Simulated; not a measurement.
# Tb2O4, r2SCAN: a self-consistent calculation at fixed positions

Program: an electronic-structure code (development build), plane waves with its own PAW datasets. The cell is a known structure type with other elements put in, at an estimated volume. It was generated, and needn't be a real material.

## Input

Lengths are in Å, energies in eV and positions fractional. Keys for the starting density, mixing and convergence are left out.

```yaml
crystal:
  lattice:
    - [2.59655752, 2.59655752, 0.0]
    - [-2.59655752, 2.59655752, 0.0]
    - [0.0, 0.0, 5.19311504]
  atoms:
    - { symbol: Tb, position: [0.0, 0.0, 0.0], spin: 7.0 }
    - { symbol: Tb, position: [0.5, 0.5, 0.5], spin: -7.0 }
    - { symbol: O, position: [0.5, 0.0, 0.25] }
    - { symbol: O, position: [0.0, 0.5, 0.75] }
    - { symbol: O, position: [0.5, 0.0, 0.75] }
    - { symbol: O, position: [0.0, 0.5, 0.25] }
kpoints:
  mp_grid: { grid: [5, 5, 4], shift: [0.5, 0.5, 0.5] }
magnetization:
  spin_polarized: true
scf:
  occupations: { method: fermi_dirac }
hamiltonian:
  pseudopotentials: { kind: paw }
  xc: r2scan
basis:
  ecutwfc: 500
```

## Result

- Free energy: -22197.9836 eV per cell, -3699.6639 eV per atom (its zero depends on the PAW datasets)
- Energy extrapolated to zero smearing: -22197.9783 eV per cell
- Valence electrons: 62
- k-points at the start of the run: 12
- Spin: collinear
- Total spin moment of the cell: about 0.0 μB

Electrons near each atom are the smooth valence density's integral over a sphere (radii in Å: Tb 1.40, O 0.95). The spheres may overlap, only waves up to 11 Å⁻¹ are summed, and the values aren't ionic charges. The spin moments are the program's own, from other spheres that don't overlap.

| Atom | Electrons | Spin moment, μB |
|---|---|---|
| Tb 1 | 16.91 | 6.41 |
| Tb 2 | 16.91 | -6.41 |
| O 3 | 5.78 | 0.00 |
| O 4 | 5.78 | 0.00 |
| O 5 | 5.78 | 0.00 |
| O 6 | 5.78 | 0.00 |

Long-wave Fourier components of the smooth valence density, as its integral over the cell times exp(-iG·r), in electrons:

| h k l | d, Å | Re | Im |
|---|---|---|---|
| 0 1 1 | 2.998 | 22.8 | 0.00 |
| 0 1 -1 | 2.998 | 22.8 | 0.00 |
| 1 0 1 | 2.998 | 22.8 | 0.00 |
| 1 0 -1 | 2.998 | 22.8 | 0.00 |
| 0 0 2 | 2.597 | 3.63 | 0.00 |
| 1 1 0 | 2.597 | 3.64 | 0.00 |
| 1 -1 0 | 2.597 | 3.64 | 0.00 |
| 0 2 0 | 1.836 | 23.9 | 0.00 |
| 1 1 2 | 1.836 | 23.9 | 0.00 |
| 1 1 -2 | 1.836 | 23.9 | 0.00 |
| 1 -1 2 | 1.836 | 23.9 | 0.00 |
| 1 -1 -2 | 1.836 | 23.9 | 0.00 |
| 2 0 0 | 1.836 | 23.9 | 0.00 |
| 0 1 3 | 1.566 | 9.80 | 0.00 |

This state isn't known to be the ground state. An open f shell has many self-consistent states, and a run often ends in a higher one.
